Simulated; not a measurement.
# P2Tl6O8, PBE: a self-consistent calculation at fixed positions

Program: an electronic-structure code (development build), plane waves with its own PAW datasets. The cell is a known structure type with other elements put in, at an estimated volume. It was generated, and needn't be a real material.

## Input

Lengths are in Å, energies in eV and positions fractional. Keys for the starting density, mixing and convergence are left out.

```yaml
crystal:
  lattice:
    - [6.545272, 0.0, 0.0]
    - [0.0, 6.545272, 0.0]
    - [0.0, 0.0, 6.545272]
  atoms:
    - { symbol: P, position: [0.0, 0.0, 0.0] }
    - { symbol: P, position: [0.5, 0.5, 0.5] }
    - { symbol: Tl, position: [0.5, 0.25, 0.0] }
    - { symbol: Tl, position: [0.75, 0.0, 0.5] }
    - { symbol: Tl, position: [0.5, 0.75, 0.0] }
    - { symbol: Tl, position: [0.25, 0.0, 0.5] }
    - { symbol: Tl, position: [0.0, 0.5, 0.25] }
    - { symbol: Tl, position: [0.0, 0.5, 0.75] }
    - { symbol: O, position: [0.345, 0.345, 0.345] }
    - { symbol: O, position: [0.845, 0.155, 0.155] }
    - { symbol: O, position: [0.655, 0.655, 0.345] }
    - { symbol: O, position: [0.155, 0.845, 0.155] }
    - { symbol: O, position: [0.345, 0.655, 0.655] }
    - { symbol: O, position: [0.845, 0.845, 0.845] }
    - { symbol: O, position: [0.655, 0.345, 0.655] }
    - { symbol: O, position: [0.155, 0.155, 0.845] }
kpoints:
  mp_grid: { grid: [3, 3, 3], shift: [0.0, 0.0, 0.0] }
magnetization:
  spin_polarized: false
scf:
  occupations: { method: methfessel_paxton, width: 0.0182 }
  lower_state_search: "off"
hamiltonian:
  pseudopotentials: { kind: paw }
  xc: pbe
basis:
  ecutwfc: 420
```

## Result

- Free energy: -74713.4412 eV per cell, -4669.5901 eV per atom (its zero depends on the PAW datasets)
- Energy extrapolated to zero smearing: -74713.4412 eV per cell
- Valence electrons: 136
- k-points at the start of the run: 4
- Spin: not polarised

Electrons near each atom are the smooth valence density's integral over a sphere (radii in Å: P 1.39, Tl 1.40, O 0.95). The spheres may overlap, only waves up to 11 Å⁻¹ are summed, and the values aren't ionic charges.

| Atom | Electrons |
|---|---|
| P 1 | 6.24 |
| P 2 | 6.24 |
| Tl 3 | 11.22 |
| Tl 4 | 11.22 |
| Tl 5 | 11.22 |
| Tl 6 | 11.22 |
| Tl 7 | 11.22 |
| Tl 8 | 11.22 |
| O 9 | 5.64 |
| O 10 | 5.64 |
| O 11 | 5.64 |
| O 12 | 5.64 |
| O 13 | 5.64 |
| O 14 | 5.64 |
| O 15 | 5.64 |
| O 16 | 5.64 |

Long-wave Fourier components of the smooth valence density, as the integral over the cell of the density times exp(-iG·r), in electrons:

| h k l | d, Å | Re | Im |
|---|---|---|---|
| 0 1 1 | 4.628 | 0.13 | 0.00 |
| 0 1 -1 | 4.628 | 0.13 | 0.00 |
| 1 0 1 | 4.628 | 0.13 | 0.00 |
| 1 0 -1 | 4.628 | 0.13 | 0.00 |
| 1 1 0 | 4.628 | 0.13 | 0.00 |
| 1 -1 0 | 4.628 | 0.13 | 0.00 |
| 0 0 2 | 3.273 | 4.90 | 0.00 |
| 0 2 0 | 3.273 | 4.90 | 0.00 |
| 2 0 0 | 3.273 | 4.90 | 0.00 |
| 0 1 2 | 2.927 | 27.1 | 0.00 |
| 0 1 -2 | 2.927 | 27.1 | 0.00 |
| 0 2 1 | 2.927 | -27.1 | 0.00 |
| 0 2 -1 | 2.927 | -27.1 | 0.00 |
| 1 0 2 | 2.927 | -27.1 | 0.00 |

This state isn't known to be the ground state.
